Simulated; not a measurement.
# Hg2La2Rb2P6, r2SCAN: a self-consistent calculation at fixed positions

Program: an electronic-structure code (development build), plane waves with its own PAW datasets. The cell is a known structure type with other elements put in, then strained and with its atoms displaced. It was generated, and needn't be a real material.

## Input

Lengths are in Å, energies in eV and positions fractional. Keys for the starting density, mixing and convergence are left out.

```yaml
crystal:
  lattice:
    - [4.004457, 0.126536, -0.080308]
    - [1.776085, -7.290204, 0.107705]
    - [0.208155, 0.214442, -10.912034]
  atoms:
    - { symbol: Hg, position: [0.46913, 0.091011, 0.744196] }
    - { symbol: Hg, position: [0.548752, 0.914019, 0.250051] }
    - { symbol: La, position: [0.99592, 0.000459, 0.998813] }
    - { symbol: La, position: [0.020839, 0.003635, 0.500732] }
    - { symbol: Rb, position: [0.747675, 0.515881, 0.74431] }
    - { symbol: Rb, position: [0.260746, 0.47152, 0.255557] }
    - { symbol: P, position: [0.382791, 0.247777, 0.944612] }
    - { symbol: P, position: [0.660432, 0.741321, 0.445387] }
    - { symbol: P, position: [0.635509, 0.750906, 0.04908] }
    - { symbol: P, position: [0.386703, 0.247146, 0.552698] }
    - { symbol: P, position: [0.052851, 0.879126, 0.749791] }
    - { symbol: P, position: [0.939586, 0.127613, 0.247898] }
kpoints:
  mp_grid: { grid: [5, 3, 2], shift: [0.0, 0.5, 0.5] }
magnetization:
  spin_polarized: false
scf:
  occupations: { method: methfessel_paxton, width: 0.1961 }
  lower_state_search: "off"
hamiltonian:
  pseudopotentials: { kind: paw }
  xc: r2scan
basis:
  ecutwfc: 500
```

## Result

- Free energy: -51298.3604 eV per cell, -4274.8634 eV per atom (its zero depends on the PAW datasets)
- Energy extrapolated to zero smearing: -51298.3652 eV per cell
- Valence electrons: 110
- k-points at the start of the run: 15
- Spin: not polarised

Electrons near each atom are the smooth valence density's integral over a sphere (radii in Å: Hg 1.40, La 1.40, Rb 1.40, P 1.39). The spheres may overlap, only waves up to 11 Å⁻¹ are summed, and the values aren't ionic charges.

| Atom | Electrons |
|---|---|
| Hg 1 | 18.90 |
| Hg 2 | 18.84 |
| La 3 | 8.41 |
| La 4 | 8.40 |
| Rb 5 | 7.48 |
| Rb 6 | 7.48 |
| P 7 | 4.43 |
| P 8 | 4.35 |
| P 9 | 4.42 |
| P 10 | 4.51 |
| P 11 | 4.50 |
| P 12 | 4.50 |

Long-wave Fourier components of the smooth valence density, as its integral over the cell times exp(-iG·r), in electrons:

| h k l | d, Å | Re | Im |
|---|---|---|---|
| 0 0 1 | 10.900 | -1.21 | 0.22 |
| 0 1 0 | 7.339 | 39.9 | -1.45 |
| 0 1 -1 | 6.197 | -16.0 | 0.62 |
| 0 1 1 | 5.983 | 16.3 | 0.50 |
| 0 0 2 | 5.450 | -27.7 | -1.00 |
| 0 1 -2 | 4.457 | -5.66 | 2.02 |
| 0 1 2 | 4.298 | -7.16 | -0.22 |
| 1 0 0 | 3.917 | -19.9 | 1.89 |
| 1 1 0 | 3.798 | -20.8 | 1.95 |
| 1 0 1 | 3.743 | 1.35 | 0.43 |
| 0 2 0 | 3.669 | 23.1 | -0.30 |
| 0 0 3 | 3.633 | 2.69 | 0.45 |
| 1 0 -1 | 3.633 | -0.58 | 1.03 |
| 1 1 1 | 3.615 | -1.90 | 1.44 |

This state isn't known to be the ground state.
